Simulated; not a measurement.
# Mg2In2Mn2WSn, PBE: a self-consistent calculation at fixed positions

Program: an electronic-structure code (development build), plane waves with its own PAW datasets. The cell is a stack of two films. It was generated, and needn't be a real material.

## Input

Lengths are in Å, energies in eV and positions fractional. Keys for the starting density, mixing and convergence are left out.

```yaml
crystal:
  lattice:
    - [4.558784, -0.029415, -0.105522]
    - [-0.028804, 4.294464, -0.090004]
    - [-0.198929, -0.173275, 8.068081]
  atoms:
    - { symbol: Mg, position: [0.31163, 0.397045, 0.400864] }
    - { symbol: Mg, position: [0.808043, 0.367374, 0.129287] }
    - { symbol: In, position: [0.801098, 0.867013, 0.401619] }
    - { symbol: In, position: [0.311693, 0.899771, 0.142104] }
    - { symbol: Mn, position: [0.9139, 0.728036, 0.68286] }
    - { symbol: Mn, position: [0.371259, 0.212285, 0.680051] }
    - { symbol: W, position: [0.40534, 0.740622, 0.864463] }
    - { symbol: Sn, position: [0.879113, 0.254474, 0.864481] }
kpoints:
  mp_grid: { grid: [4, 4, 3], shift: [0.0, 0.0, 0.5] }
magnetization:
  spin_polarized: false
scf:
  occupations: { method: fermi_dirac }
hamiltonian:
  pseudopotentials: { kind: paw }
  xc: pbe
basis:
  ecutwfc: 420
```

## Result

- Free energy: -39242.7085 eV per cell, -4905.3386 eV per atom (its zero depends on the PAW datasets)
- Energy extrapolated to zero smearing: -39242.5677 eV per cell
- Valence electrons: 104
- k-points at the start of the run: 26
- Spin: not polarised

Electrons near each atom are the smooth valence density's integral over a sphere (radii in Å: Mg 1.40, In 1.40, Mn 1.40, W 1.40, Sn 1.40). The spheres may overlap, only waves up to 11 Å⁻¹ are summed, and the values aren't ionic charges.

| Atom | Electrons |
|---|---|
| Mg 1 | 9.02 |
| Mg 2 | 9.29 |
| In 3 | 11.60 |
| In 4 | 11.81 |
| Mn 5 | 14.59 |
| Mn 6 | 14.48 |
| W 7 | 12.45 |
| Sn 8 | 12.61 |

Long-wave Fourier components of the smooth valence density, as its integral over the cell times exp(-iG·r), in electrons:

| h k l | d, Å | Re | Im |
|---|---|---|---|
| 0 0 1 | 8.056 | 1.53 | 16.6 |
| 1 0 0 | 4.554 | 0.54 | -0.76 |
| 0 1 0 | 4.291 | 2.70 | 1.76 |
| 1 0 -1 | 4.049 | -1.92 | -1.52 |
| 0 0 2 | 4.028 | -15.1 | 0.37 |
| 1 0 1 | 3.885 | -0.69 | 2.92 |
| 0 1 -1 | 3.857 | -1.17 | -1.18 |
| 0 1 1 | 3.722 | 1.23 | -3.88 |
| 1 -1 0 | 3.146 | 0.00 | -6.14 |
| 1 1 0 | 3.101 | -6.18 | 1.07 |
| 1 0 -2 | 3.092 | 3.52 | 3.88 |
| 0 1 -2 | 3.002 | -0.41 | 2.69 |
| 1 1 -1 | 2.958 | 26.3 | -25.7 |
| 1 0 2 | 2.947 | -4.84 | 1.18 |

This state isn't known to be the ground state.
